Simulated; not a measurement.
# YRbSe2, r2SCAN with spin-orbit coupling: a self-consistent calculation at fixed positions

Program: an electronic-structure code (development build), plane waves with its own PAW datasets. The cell is a known structure type with other elements put in, then strained and with its atoms displaced. It was generated, and needn't be a real material.

## Input

Lengths are in Å, energies in eV and positions fractional. Keys for the starting density, mixing and convergence are left out.

```yaml
crystal:
  lattice:
    - [4.105267, 0.000393, 0.001484]
    - [-2.052293, 3.554516, -0.000555]
    - [-2.049729, 1.185113, 7.725166]
  atoms:
    - { symbol: "Y", position: [0.458566, 0.423997, 0.504294] }
    - { symbol: Rb, position: [0.04269, 0.087095, 0.967999] }
    - { symbol: Se, position: [0.298675, 0.794212, 0.658282] }
    - { symbol: Se, position: [0.822104, 0.162349, 0.298685] }
kpoints:
  mp_grid: { grid: [5, 5, 3], shift: [0.0, 0.0, 0.0] }
magnetization:
  noncollinear: true
  spin_orbit: true
scf:
  occupations: { method: fermi_dirac, width: 0.0206 }
hamiltonian:
  pseudopotentials: { kind: paw_fr }
  xc: r2scan
basis:
  ecutwfc: 500
```

## Result

- Free energy: -18085.1901 eV per cell, -4521.2975 eV per atom (its zero depends on the PAW datasets)
- Energy extrapolated to zero smearing: -18085.1901 eV per cell
- Valence electrons: 52
- k-points at the start of the run: 38
- Spin: spinor wavefunctions, with every site's spin moment under 0.01 μB

Electrons near each atom are the smooth valence density's integral over a sphere (radii in Å: Y 1.40, Rb 1.40, Se 1.40). The spheres may overlap, only waves up to 11 Å⁻¹ are summed, and the values aren't ionic charges.

| Atom | Electrons |
|---|---|
| Y 1 | 9.12 |
| Rb 2 | 7.50 |
| Se 3 | 15.42 |
| Se 4 | 15.20 |

Long-wave Fourier components of the smooth valence density, as its integral over the cell times exp(-iG·r), in electrons:

| h k l | d, Å | Re | Im |
|---|---|---|---|
| 0 0 1 | 7.726 | -14.7 | -0.02 |
| 0 0 2 | 3.863 | -3.94 | -2.55 |
| 1 0 0 | 3.515 | 0.53 | -3.62 |
| 0 1 0 | 3.514 | 8.49 | -4.10 |
| 1 -1 -1 | 3.513 | -1.94 | 2.24 |
| 1 -1 0 | 3.399 | -7.74 | 10.4 |
| 0 1 1 | 3.398 | -12.9 | -5.36 |
| 1 0 -1 | 3.398 | -9.22 | 10.5 |
| 1 0 1 | 3.031 | 28.1 | -3.73 |
| 0 1 -1 | 3.030 | 22.2 | -0.35 |
| 1 -1 -2 | 3.029 | 23.9 | -15.9 |
| 1 -1 1 | 2.822 | 14.3 | -3.34 |
| 0 1 2 | 2.821 | 8.09 | 1.14 |
| 1 0 -2 | 2.820 | 10.4 | -13.2 |

This state isn't known to be the ground state.
